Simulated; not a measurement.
# F10Ag2Si2, PBE: a self-consistent calculation at fixed positions

Program: an electronic-structure code (development build), plane waves with its own PAW datasets. The cell is a known structure type with other elements put in, at an estimated volume. It was generated, and needn't be a real material.

## Input

Lengths are in Å, energies in eV and positions fractional. Keys for the starting density, mixing and convergence are left out.

```yaml
crystal:
  lattice:
    - [7.007995, 0.0, 0.0]
    - [0.0, 7.007995, 0.0]
    - [0.0, 0.0, 4.196324]
  atoms:
    - { symbol: F, position: [0.3136, 0.5914, 0.1984] }
    - { symbol: F, position: [0.9086, 0.3136, 0.1984] }
    - { symbol: F, position: [0.1864, 0.9086, 0.1984] }
    - { symbol: F, position: [0.5914, 0.1864, 0.1984] }
    - { symbol: F, position: [0.6864, 0.4086, 0.8016] }
    - { symbol: F, position: [0.0914, 0.6864, 0.8016] }
    - { symbol: F, position: [0.8136, 0.0914, 0.8016] }
    - { symbol: F, position: [0.4086, 0.8136, 0.8016] }
    - { symbol: F, position: [0.25, 0.25, 0.6934] }
    - { symbol: F, position: [0.75, 0.75, 0.3066] }
    - { symbol: Ag, position: [0.25, 0.25, 0.19236] }
    - { symbol: Ag, position: [0.75, 0.75, 0.80764] }
    - { symbol: Si, position: [0.25, 0.75, 0.0] }
    - { symbol: Si, position: [0.75, 0.25, 0.0] }
kpoints:
  mp_grid: { grid: [3, 3, 4], shift: [0.0, 0.0, 0.5] }
magnetization:
  spin_polarized: false
scf:
  occupations: { method: fermi_dirac }
  lower_state_search: "off"
hamiltonian:
  pseudopotentials: { kind: paw }
  xc: pbe
basis:
  ecutwfc: 420
```

## Result

- Free energy: -24538.4841 eV per cell, -1752.7489 eV per atom (its zero depends on the PAW datasets)
- Energy extrapolated to zero smearing: -24538.4841 eV per cell
- Valence electrons: 116
- k-points at the start of the run: 6
- Spin: not polarised

Electrons near each atom are the smooth valence density's integral over a sphere (radii in Å: F 0.96, Ag 1.40, Si 1.40). The spheres may overlap, only waves up to 11 Å⁻¹ are summed, and the values aren't ionic charges.

| Atom | Electrons |
|---|---|
| F 1 | 6.91 |
| F 2 | 6.91 |
| F 3 | 6.91 |
| F 4 | 6.91 |
| F 5 | 6.91 |
| F 6 | 6.91 |
| F 7 | 6.91 |
| F 8 | 6.91 |
| F 9 | 6.70 |
| F 10 | 6.70 |
| Ag 11 | 18.07 |
| Ag 12 | 18.07 |
| Si 13 | 11.83 |
| Si 14 | 11.83 |

Long-wave Fourier components of the smooth valence density, as its integral over the cell times exp(-iG·r), in electrons:

| h k l | d, Å | Re | Im |
|---|---|---|---|
| 1 1 0 | 4.955 | -15.4 | 0.00 |
| 1 -1 0 | 4.955 | 15.4 | 0.00 |
| 0 0 1 | 4.196 | 25.6 | 0.00 |
| 0 1 1 | 3.600 | -23.7 | 0.00 |
| 0 1 -1 | 3.600 | 23.7 | 0.00 |
| 1 0 1 | 3.600 | -23.7 | 0.00 |
| 1 0 -1 | 3.600 | 23.7 | 0.00 |
| 0 2 0 | 3.504 | -49.2 | 0.00 |
| 2 0 0 | 3.504 | -49.2 | 0.00 |
| 1 1 1 | 3.202 | 3.94 | 0.00 |
| 1 1 -1 | 3.202 | 3.94 | 0.00 |
| 1 -1 1 | 3.202 | -3.94 | 0.00 |
| 1 -1 -1 | 3.202 | -3.94 | 0.00 |
| 0 2 1 | 2.690 | -7.99 | 0.00 |

This state isn't known to be the ground state.
